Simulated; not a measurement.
# Cs2Ho2Zn2Se6, a composed functional +U: a self-consistent calculation at fixed positions

Program: an electronic-structure code (development build), plane waves with its own PAW datasets. The cell is a known structure type with other elements put in, then strained and with its atoms displaced. It was generated, and needn't be a real material.

## Input

Lengths are in Å, energies in eV and positions fractional. Keys for the starting density, mixing and convergence are left out.

```yaml
crystal:
  lattice:
    - [4.183568, 0.00097, 0.004642]
    - [2.089931, -7.978916, 0.022928]
    - [-0.012287, 0.028548, -11.081792]
  atoms:
    - { symbol: Cs, position: [0.784266, 0.536634, 0.742244] }
    - { symbol: Cs, position: [0.222753, 0.507721, 0.241378] }
    - { symbol: Ho, position: [0.95642, 0.020624, 0.998619] }
    - { symbol: Ho, position: [0.980892, 0.986865, 0.510347] }
    - { symbol: Zn, position: [0.487285, 0.074318, 0.734262] }
    - { symbol: Zn, position: [0.551805, 0.914446, 0.250695] }
    - { symbol: Se, position: [0.377067, 0.244243, 0.963717] }
    - { symbol: Se, position: [0.691484, 0.771646, 0.466958] }
    - { symbol: Se, position: [0.649759, 0.696927, 0.040565] }
    - { symbol: Se, position: [0.344066, 0.240725, 0.537218] }
    - { symbol: Se, position: [0.057362, 0.87317, 0.76677] }
    - { symbol: Se, position: [0.918501, 0.077235, 0.249698] }
kpoints:
  mp_grid: { grid: [5, 3, 2], shift: [0.0, 0.5, 0.5] }
magnetization:
  spin_polarized: false
scf:
  occupations: { method: fermi_dirac, width: 0.0823 }
hamiltonian:
  pseudopotentials: { kind: paw }
  xc: { exchange: r2scan, correlation: pbe }
  hubbard:
    projectors: all-electron-ortho-atomic
    sites: [{ species: Ho, l: f, u: 3.09, j: 0.55 }]
basis:
  ecutwfc: 500
```

## Result

- Free energy: -73553.9472 eV per cell, -6129.4956 eV per atom (its zero depends on the PAW datasets)
- Energy extrapolated to zero smearing: -73553.9149 eV per cell
- Valence electrons: 180
- k-points at the start of the run: 15
- Spin: not polarised

Electrons near each atom are the smooth valence density's integral over a sphere (radii in Å: Cs 1.40, Ho 1.40, Zn 1.40, Se 1.40). The spheres may overlap, only waves up to 11 Å⁻¹ are summed, and the values aren't ionic charges.

| Atom | Electrons |
|---|---|
| Cs 1 | 6.72 |
| Cs 2 | 6.70 |
| Ho 3 | 18.74 |
| Ho 4 | 18.87 |
| Zn 5 | 11.00 |
| Zn 6 | 11.15 |
| Se 7 | 15.09 |
| Se 8 | 15.24 |
| Se 9 | 14.92 |
| Se 10 | 15.04 |
| Se 11 | 15.13 |
| Se 12 | 15.22 |

Eigenvalues of the Hubbard occupation matrices (for one spin):

- Ho 3 4f: 0.04 0.13 1.00 1.00 1.00 1.00 1.00
- Ho 4 4f: 0.03 0.13 1.00 1.00 1.00 1.00 1.00

Long-wave Fourier components of the smooth valence density, as its integral over the cell times exp(-iG·r), in electrons:

| h k l | d, Å | Re | Im |
|---|---|---|---|
| 0 0 1 | 11.082 | 0.45 | 1.33 |
| 0 1 0 | 7.979 | 65.7 | 4.72 |
| 0 1 -1 | 6.491 | -12.1 | -3.44 |
| 0 1 1 | 6.460 | -1.83 | -3.01 |
| 0 0 2 | 5.541 | 25.3 | -3.74 |
| 0 1 -2 | 4.562 | 6.01 | -9.08 |
| 0 1 2 | 4.540 | 2.17 | -4.62 |
| 1 0 0 | 4.047 | 8.84 | 13.1 |
| 1 1 0 | 4.046 | -5.42 | 15.2 |
| 0 2 0 | 3.990 | 8.87 | -7.90 |
| 1 1 -1 | 3.805 | 17.9 | -3.93 |
| 1 0 -1 | 3.803 | -17.8 | 0.62 |
| 1 0 1 | 3.801 | 11.9 | 2.18 |
| 1 1 1 | 3.797 | 0.14 | -6.34 |

This state isn't known to be the ground state.
